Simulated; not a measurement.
# O6Ti2Co2, r2SCAN: a self-consistent calculation at fixed positions

Program: an electronic-structure code (development build), plane waves with its own PAW datasets. The cell matches entry 2310633 of the Crystallography Open Database, at 1.034 times its volume per atom.

## Input

Lengths are in Å, energies in eV and positions fractional. Keys for the starting density, mixing and convergence are left out.

```yaml
crystal:
  lattice:
    - [5.54508706, 0.0, 0.0]
    - [3.18053398, 4.54226809, 0.0]
    - [3.18053398, 1.65568054, 4.22976928]
  atoms:
    - { symbol: O, position: [0.558, 0.956, 0.221] }
    - { symbol: O, position: [0.221, 0.558, 0.956] }
    - { symbol: O, position: [0.956, 0.221, 0.558] }
    - { symbol: O, position: [0.442, 0.044, 0.779] }
    - { symbol: O, position: [0.779, 0.442, 0.044] }
    - { symbol: O, position: [0.044, 0.779, 0.442] }
    - { symbol: Ti, position: [0.1465, 0.1465, 0.1465] }
    - { symbol: Ti, position: [0.8535, 0.8535, 0.8535] }
    - { symbol: Co, position: [0.3549, 0.3549, 0.3549] }
    - { symbol: Co, position: [0.6451, 0.6451, 0.6451] }
kpoints:
  mp_grid: { grid: [4, 4, 4], shift: [0.5, 0.5, 0.5] }
magnetization:
  spin_polarized: false
scf:
  occupations: { method: gaussian, width: 0.0152 }
  lower_state_search: "off"
hamiltonian:
  pseudopotentials: { kind: paw }
  xc: r2scan
basis:
  ecutwfc: 500
```

## Result

- Free energy: -18688.9023 eV per cell, -1868.8902 eV per atom (its zero depends on the PAW datasets)
- Energy extrapolated to zero smearing: -18688.9009 eV per cell
- Valence electrons: 94
- k-points at the start of the run: 12
- Spin: not polarised

Electrons near each atom are the smooth valence density's integral over a sphere (radii in Å: O 0.95, Ti 1.40, Co 1.39). The spheres may overlap, only waves up to 11 Å⁻¹ are summed, and the values aren't ionic charges.

| Atom | Electrons |
|---|---|
| O 1 | 5.74 |
| O 2 | 5.74 |
| O 3 | 5.74 |
| O 4 | 5.74 |
| O 5 | 5.74 |
| O 6 | 5.74 |
| Ti 7 | 11.90 |
| Ti 8 | 11.90 |
| Co 9 | 16.37 |
| Co 10 | 16.37 |

Long-wave Fourier components of the smooth valence density, as its integral over the cell times exp(-iG·r), in electrons:

| h k l | d, Å | Re | Im |
|---|---|---|---|
| 1 1 1 | 4.691 | 6.62 | 0.00 |
| 1 0 0 | 4.230 | -4.55 | 0.00 |
| 0 0 1 | 4.230 | -4.55 | 0.00 |
| 0 1 0 | 4.230 | -4.55 | 0.00 |
| 0 1 1 | 3.752 | -15.0 | 0.00 |
| 1 0 1 | 3.752 | -15.0 | 0.00 |
| 1 1 0 | 3.752 | -15.0 | 0.00 |
| 2 1 1 | 2.756 | -29.5 | 0.00 |
| 1 1 2 | 2.756 | -29.5 | 0.00 |
| 1 2 1 | 2.756 | -29.5 | 0.00 |
| 1 0 -1 | 2.560 | 24.1 | 0.00 |
| 1 -1 0 | 2.560 | 24.1 | 0.00 |
| 0 1 -1 | 2.560 | 24.1 | 0.00 |
| 1 2 2 | 2.377 | 1.03 | 0.00 |

This state isn't known to be the ground state.
